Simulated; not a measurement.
# Au2Pb4, r2SCAN: a self-consistent calculation at fixed positions

Program: an electronic-structure code (development build), plane waves with its own PAW datasets. The cell matches entry 9009123 of the Crystallography Open Database, at 1.002 times its volume per atom.

## Input

Lengths are in Å, energies in eV and positions fractional. Keys for the starting density, mixing and convergence are left out.

```yaml
crystal:
  lattice:
    - [0.0, 0.0, 5.647907]
    - [3.65753, -3.65753, 2.823953]
    - [3.65753, 3.65753, -2.823953]
  atoms:
    - { symbol: Au, position: [0.25, 0.0, 0.0] }
    - { symbol: Au, position: [0.75, 0.0, 0.0] }
    - { symbol: Pb, position: [0.667, 0.5, 0.834] }
    - { symbol: Pb, position: [0.167, 0.166, 0.5] }
    - { symbol: Pb, position: [0.333, 0.5, 0.166] }
    - { symbol: Pb, position: [0.833, 0.834, 0.5] }
kpoints:
  mp_grid: { grid: [4, 4, 4], shift: [0.0, 0.5, 0.5] }
magnetization:
  spin_polarized: false
scf:
  occupations: { method: gaussian, width: 0.256 }
  lower_state_search: "off"
hamiltonian:
  pseudopotentials: { kind: paw }
  xc: r2scan
basis:
  ecutwfc: 500
```

## Result

- Free energy: -74010.7073 eV per cell, -12335.1179 eV per atom (its zero depends on the PAW datasets)
- Energy extrapolated to zero smearing: -74010.6455 eV per cell
- Valence electrons: 94
- k-points at the start of the run: 11
- Spin: not polarised

Electrons near each atom are the smooth valence density's integral over a sphere (radii in Å: Au 1.40, Pb 1.40). The spheres may overlap, only waves up to 11 Å⁻¹ are summed, and the values aren't ionic charges.

| Atom | Electrons |
|---|---|
| Au 1 | 17.91 |
| Au 2 | 17.91 |
| Pb 3 | 12.00 |
| Pb 4 | 12.00 |
| Pb 5 | 12.00 |
| Pb 6 | 12.00 |

Long-wave Fourier components of the smooth valence density, as its integral over the cell times exp(-iG·r), in electrons:

| h k l | d, Å | Re | Im |
|---|---|---|---|
| 0 1 0 | 5.173 | 21.1 | 0.00 |
| 0 0 1 | 5.173 | 21.1 | 0.00 |
| 0 1 1 | 3.658 | 9.29 | 0.00 |
| 0 1 -1 | 3.658 | 9.29 | 0.00 |
| 1 2 0 | 2.831 | -21.0 | 0.00 |
| 1 0 1 | 2.831 | -21.0 | 0.00 |
| 1 1 1 | 2.831 | 21.0 | 0.00 |
| 1 2 -1 | 2.831 | 21.0 | 0.00 |
| 1 -1 0 | 2.831 | 21.0 | 0.00 |
| 1 -1 -1 | 2.831 | -21.0 | 0.00 |
| 1 0 -2 | 2.831 | 21.0 | 0.00 |
| 1 1 -2 | 2.831 | -21.0 | 0.00 |
| 2 1 -1 | 2.824 | 5.74 | 0.00 |
| 0 2 0 | 2.586 | 26.6 | 0.00 |

This state isn't known to be the ground state.
